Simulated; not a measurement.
# NdBi2O3Br, r2SCAN: a self-consistent calculation at fixed positions

Program: an electronic-structure code (development build), plane waves with its own PAW datasets. The cell is a crystal's, with a point defect. It was generated, and needn't be a real material.

## Input

Lengths are in Å, energies in eV and positions fractional. Keys for the starting density, mixing and convergence are left out.

```yaml
crystal:
  lattice:
    - [3.947563, -0.03229, -0.042858]
    - [-0.03229, 3.861291, -0.021569]
    - [-0.1006, -0.050629, 9.235883]
  atoms:
    - { symbol: Nd, position: [0.001836, 0.993416, 0.996728] }
    - { symbol: Bi, position: [0.509808, 0.501355, 0.722886] }
    - { symbol: Bi, position: [0.498302, 0.496621, 0.276458] }
    - { symbol: O, position: [0.4941, 0.993628, 0.834531] }
    - { symbol: O, position: [0.003493, 0.510143, 0.83809] }
    - { symbol: O, position: [0.507231, 0.990916, 0.164135] }
    - { symbol: Br, position: [0.001329, 0.002728, 0.500983] }
kpoints:
  mp_grid: { grid: [5, 5, 2], shift: [0.5, 0.5, 0.0] }
magnetization:
  spin_polarized: false
scf:
  occupations: { method: fermi_dirac }
  lower_state_search: standard
hamiltonian:
  pseudopotentials: { kind: paw }
  xc: r2scan
total_charge: -1
basis:
  ecutwfc: 500
```

## Result

- Free energy: -36656.5125 eV per cell, -5236.6446 eV per atom (its zero depends on the PAW datasets)
- Energy extrapolated to zero smearing: -36656.3158 eV per cell
- Valence electrons: 70
- k-points at the start of the run: 26
- Spin: not polarised

Electrons near each atom are the smooth valence density's integral over a sphere (radii in Å: Nd 1.40, Bi 1.40, O 0.95, Br 1.40). The spheres may overlap, only waves up to 11 Å⁻¹ are summed, and the values aren't ionic charges.

| Atom | Electrons |
|---|---|
| Nd 1 | 11.59 |
| Bi 2 | 12.85 |
| Bi 3 | 12.89 |
| O 4 | 5.77 |
| O 5 | 5.75 |
| O 6 | 5.73 |
| Br 7 | 6.17 |

Long-wave Fourier components of the smooth valence density, as its integral over the cell times exp(-iG·r), in electrons:

| h k l | d, Å | Re | Im |
|---|---|---|---|
| 0 0 1 | 9.234 | 10.7 | 5.17 |
| 0 0 2 | 4.617 | -13.7 | 5.00 |
| 1 0 0 | 3.946 | -12.0 | 0.28 |
| 0 1 0 | 3.861 | -2.01 | 0.96 |
| 1 0 -1 | 3.658 | 5.17 | -4.63 |
| 1 0 1 | 3.600 | 4.70 | 4.23 |
| 0 1 -1 | 3.576 | 10.3 | 4.52 |
| 0 1 1 | 3.548 | 9.26 | -2.86 |
| 0 0 3 | 3.078 | -2.29 | 0.87 |
| 1 0 -2 | 3.033 | 26.2 | -4.88 |
| 0 1 -2 | 2.978 | 22.0 | 3.69 |
| 1 0 2 | 2.968 | 26.7 | 3.96 |
| 0 1 2 | 2.945 | 21.5 | -3.69 |
| 1 -1 0 | 2.783 | 10.0 | -0.48 |

This state isn't known to be the ground state.
